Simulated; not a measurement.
# P6Zn6Sc2, a composed functional: a self-consistent calculation at fixed positions

Program: an electronic-structure code (development build), plane waves with its own PAW datasets. The cell is a known structure type with other elements put in, at an estimated volume, with no exact symmetry. It was generated, and needn't be a real material.

## Input

Lengths are in Å, energies in eV and positions fractional. Keys for the starting density, mixing and convergence are left out.

```yaml
crystal:
  lattice:
    - [2.00313389, 3.46858135, 0.0073979]
    - [-2.0000252, 3.46678636, 0.00254467]
    - [0.02396648, 0.02834851, 19.78798124]
  atoms:
    - { symbol: P, position: [0.33863, 0.337853, 0.584126] }
    - { symbol: P, position: [0.639721, 0.623437, 0.087222] }
    - { symbol: P, position: [0.349298, 0.29369, 0.914659] }
    - { symbol: P, position: [0.660276, 0.668949, 0.417761] }
    - { symbol: Zn, position: [0.327678, 0.352313, 0.13602] }
    - { symbol: Zn, position: [0.626084, 0.688615, 0.625204] }
    - { symbol: Zn, position: [0.316796, 0.340584, 0.359322] }
    - { symbol: Zn, position: [0.720583, 0.594661, 0.868381] }
    - { symbol: Zn, position: [0.346743, 0.336345, 0.749779] }
    - { symbol: Zn, position: [0.659205, 0.663306, 0.255347] }
    - { symbol: P, position: [0.359081, 0.294491, 0.250035] }
    - { symbol: P, position: [0.638606, 0.695898, 0.750269] }
    - { symbol: Sc, position: [0.909176, 0.00625, 0.988525] }
    - { symbol: Sc, position: [0.00578, 0.964202, 0.499137] }
kpoints:
  mp_grid: { grid: [5, 5, 1], shift: [0.0, 0.0, 0.5] }
magnetization:
  spin_polarized: false
scf:
  occupations: { method: gaussian, width: 0.0535 }
  lower_state_search: "off"
hamiltonian:
  pseudopotentials: { kind: paw }
  xc: { exchange: r2scan, correlation: pbe }
basis:
  ecutwfc: 500
```

## Result

- Free energy: -28795.0281 eV per cell, -2056.7877 eV per atom (its zero depends on the PAW datasets)
- Energy extrapolated to zero smearing: -28795.0281 eV per cell
- Valence electrons: 124
- k-points at the start of the run: 13
- Spin: not polarised

Electrons near each atom are the smooth valence density's integral over a sphere (radii in Å: P 1.39, Zn 1.40, Sc 1.40). The spheres may overlap, only waves up to 11 Å⁻¹ are summed, and the values aren't ionic charges.

| Atom | Electrons |
|---|---|
| P 1 | 4.66 |
| P 2 | 4.55 |
| P 3 | 4.72 |
| P 4 | 4.58 |
| Zn 5 | 11.35 |
| Zn 6 | 11.26 |
| Zn 7 | 11.31 |
| Zn 8 | 11.30 |
| Zn 9 | 11.45 |
| Zn 10 | 11.45 |
| P 11 | 5.03 |
| P 12 | 4.84 |
| Sc 13 | 9.34 |
| Sc 14 | 9.28 |

Long-wave Fourier components of the smooth valence density, as its integral over the cell times exp(-iG·r), in electrons:

| h k l | d, Å | Re | Im |
|---|---|---|---|
| 0 0 1 | 19.788 | -0.61 | -0.27 |
| 0 0 2 | 9.894 | -7.73 | 2.03 |
| 0 0 3 | 6.596 | 0.04 | 4.97 |
| 0 0 4 | 4.947 | -2.92 | -1.39 |
| 0 0 5 | 3.958 | -2.22 | 5.60 |
| 1 0 0 | 3.468 | -21.9 | 2.66 |
| 1 1 0 | 3.468 | -17.4 | 3.57 |
| 0 1 0 | 3.466 | -23.1 | -0.83 |
| 1 0 1 | 3.418 | -6.77 | 5.55 |
| 1 1 1 | 3.417 | 7.51 | 4.56 |
| 1 0 -1 | 3.414 | 10.0 | 4.62 |
| 0 1 -1 | 3.414 | 3.22 | -5.86 |
| 1 1 -1 | 3.414 | -6.54 | 1.05 |
| 0 1 1 | 3.413 | -8.63 | -4.32 |

This state isn't known to be the ground state.
